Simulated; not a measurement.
# Tl2RhGeOs4, r2SCAN: a self-consistent calculation at fixed positions

Program: an electronic-structure code (development build), plane waves with its own PAW datasets. The cell is a known structure type with other elements put in, at an estimated volume. It was generated, and needn't be a real material.

## Input

Lengths are in Å, energies in eV and positions fractional. Keys for the starting density, mixing and convergence are left out.

```yaml
crystal:
  lattice:
    - [-3.634858, 3.634858, 3.013396]
    - [3.634858, -3.634858, 3.013396]
    - [3.634858, 3.634858, -3.013396]
  atoms:
    - { symbol: Tl, position: [0.5, 0.0, 0.5] }
    - { symbol: Tl, position: [0.0, 0.5, 0.5] }
    - { symbol: Rh, position: [0.5, 0.5, 0.0] }
    - { symbol: Ge, position: [0.0, 0.0, 0.0] }
    - { symbol: Os, position: [0.40448, 0.40448, 0.34576] }
    - { symbol: Os, position: [0.59552, 0.94128, 0.0] }
    - { symbol: Os, position: [0.05872, 0.05872, 0.65424] }
    - { symbol: Os, position: [0.94128, 0.59552, 0.0] }
kpoints:
  mp_grid: { grid: [4, 4, 4], shift: [0.5, 0.5, 0.5] }
magnetization:
  spin_polarized: false
scf:
  occupations: { method: fermi_dirac }
  lower_state_search: "off"
hamiltonian:
  pseudopotentials: { kind: paw }
  xc: r2scan
basis:
  ecutwfc: 500
```

## Result

- Free energy: -79213.0195 eV per cell, -9901.6274 eV per atom (its zero depends on the PAW datasets)
- Energy extrapolated to zero smearing: -79212.8461 eV per cell
- Valence electrons: 121
- k-points at the start of the run: 11
- Spin: not polarised

Electrons near each atom are the smooth valence density's integral over a sphere (radii in Å: Tl 1.40, Rh 1.40, Ge 1.40, Os 1.40). The spheres may overlap, only waves up to 11 Å⁻¹ are summed, and the values aren't ionic charges.

| Atom | Electrons |
|---|---|
| Tl 1 | 11.33 |
| Tl 2 | 11.33 |
| Rh 3 | 16.60 |
| Ge 4 | 14.23 |
| Os 5 | 14.79 |
| Os 6 | 14.79 |
| Os 7 | 14.79 |
| Os 8 | 14.79 |

Long-wave Fourier components of the smooth valence density, as its integral over the cell times exp(-iG·r), in electrons:

| h k l | d, Å | Re | Im |
|---|---|---|---|
| 0 0 1 | 5.141 | 17.4 | 0.00 |
| 1 -1 0 | 5.141 | 17.4 | 0.00 |
| 0 1 0 | 4.640 | 0.66 | 0.00 |
| 0 1 -1 | 4.640 | 0.66 | 0.00 |
| 1 0 0 | 4.640 | 0.66 | 0.00 |
| 1 0 -1 | 4.640 | 0.66 | 0.00 |
| 1 -1 1 | 3.635 | 15.3 | 0.00 |
| 1 -1 -1 | 3.635 | 15.3 | 0.00 |
| 1 1 -1 | 3.013 | -1.30 | 0.00 |
| 0 1 1 | 2.861 | -1.79 | 25.2 |
| 0 1 -2 | 2.861 | -1.79 | 25.2 |
| 1 0 1 | 2.861 | -1.79 | 25.2 |
| 1 0 -2 | 2.861 | -1.79 | 25.2 |
| 1 -2 0 | 2.861 | -1.79 | 25.2 |

This state isn't known to be the ground state.
